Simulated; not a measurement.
# Ho4Si2Ge4, PBE: a self-consistent calculation at fixed positions

Program: an electronic-structure code (development build), plane waves with its own PAW datasets. The cell is a known structure type with other elements put in, then strained and with its atoms displaced. It was generated, and needn't be a real material.

## Input

Lengths are in Å, energies in eV and positions fractional. Keys for the starting density, mixing and convergence are left out.

```yaml
crystal:
  lattice:
    - [6.950017, 0.133449, 0.248513]
    - [0.133449, 7.011184, 0.083248]
    - [0.142477, 0.047728, 4.02376]
  atoms:
    - { symbol: Ho, position: [0.167257, 0.68308, 0.505481] }
    - { symbol: Ho, position: [0.310945, 0.175189, 0.522717] }
    - { symbol: Ho, position: [0.814456, 0.315551, 0.48867] }
    - { symbol: Ho, position: [0.688445, 0.819477, 0.475893] }
    - { symbol: Si, position: [0.987903, 0.989851, 0.017263] }
    - { symbol: Si, position: [0.497243, 0.488816, 0.976553] }
    - { symbol: Ge, position: [0.377425, 0.868942, 0.009148] }
    - { symbol: Ge, position: [0.10566, 0.376644, 0.984892] }
    - { symbol: Ge, position: [0.635646, 0.107807, 0.993826] }
    - { symbol: Ge, position: [0.886928, 0.629207, 0.002065] }
kpoints:
  mp_grid: { grid: [3, 3, 5], shift: [0.5, 0.5, 0.5] }
magnetization:
  spin_polarized: false
scf:
  occupations: { method: fermi_dirac }
  lower_state_search: "off"
hamiltonian:
  pseudopotentials: { kind: paw }
  xc: pbe
basis:
  ecutwfc: 420
```

## Result

- Free energy: -63724.0791 eV per cell, -6372.4079 eV per atom (its zero depends on the PAW datasets)
- Energy extrapolated to zero smearing: -63722.8025 eV per cell
- Valence electrons: 148
- k-points at the start of the run: 23
- Spin: not polarised

Electrons near each atom are the smooth valence density's integral over a sphere (radii in Å: Ho 1.40, Si 1.40, Ge 1.40). The spheres may overlap, only waves up to 11 Å⁻¹ are summed, and the values aren't ionic charges.

| Atom | Electrons |
|---|---|
| Ho 1 | 19.12 |
| Ho 2 | 19.07 |
| Ho 3 | 19.10 |
| Ho 4 | 19.14 |
| Si 5 | 3.22 |
| Si 6 | 3.05 |
| Ge 7 | 13.19 |
| Ge 8 | 13.31 |
| Ge 9 | 13.27 |
| Ge 10 | 13.38 |

Long-wave Fourier components of the smooth valence density, as its integral over the cell times exp(-iG·r), in electrons:

| h k l | d, Å | Re | Im |
|---|---|---|---|
| 0 1 0 | 7.006 | 2.01 | 1.93 |
| 1 0 0 | 6.933 | 4.85 | 2.35 |
| 1 1 0 | 5.022 | -31.7 | 1.20 |
| 1 -1 0 | 4.839 | -32.3 | 0.35 |
| 0 0 1 | 4.015 | -15.4 | 0.05 |
| 1 0 1 | 3.586 | 5.19 | 0.74 |
| 0 1 1 | 3.517 | 3.80 | 0.34 |
| 0 2 0 | 3.503 | -34.3 | -0.11 |
| 2 0 0 | 3.467 | -33.1 | -1.59 |
| 0 1 -1 | 3.452 | -4.31 | 2.09 |
| 1 0 -1 | 3.373 | -5.81 | 0.02 |
| 1 1 1 | 3.243 | -9.38 | -1.50 |
| 1 2 0 | 3.174 | -15.1 | -0.98 |
| 2 1 0 | 3.154 | 4.63 | 3.23 |

This state isn't known to be the ground state.
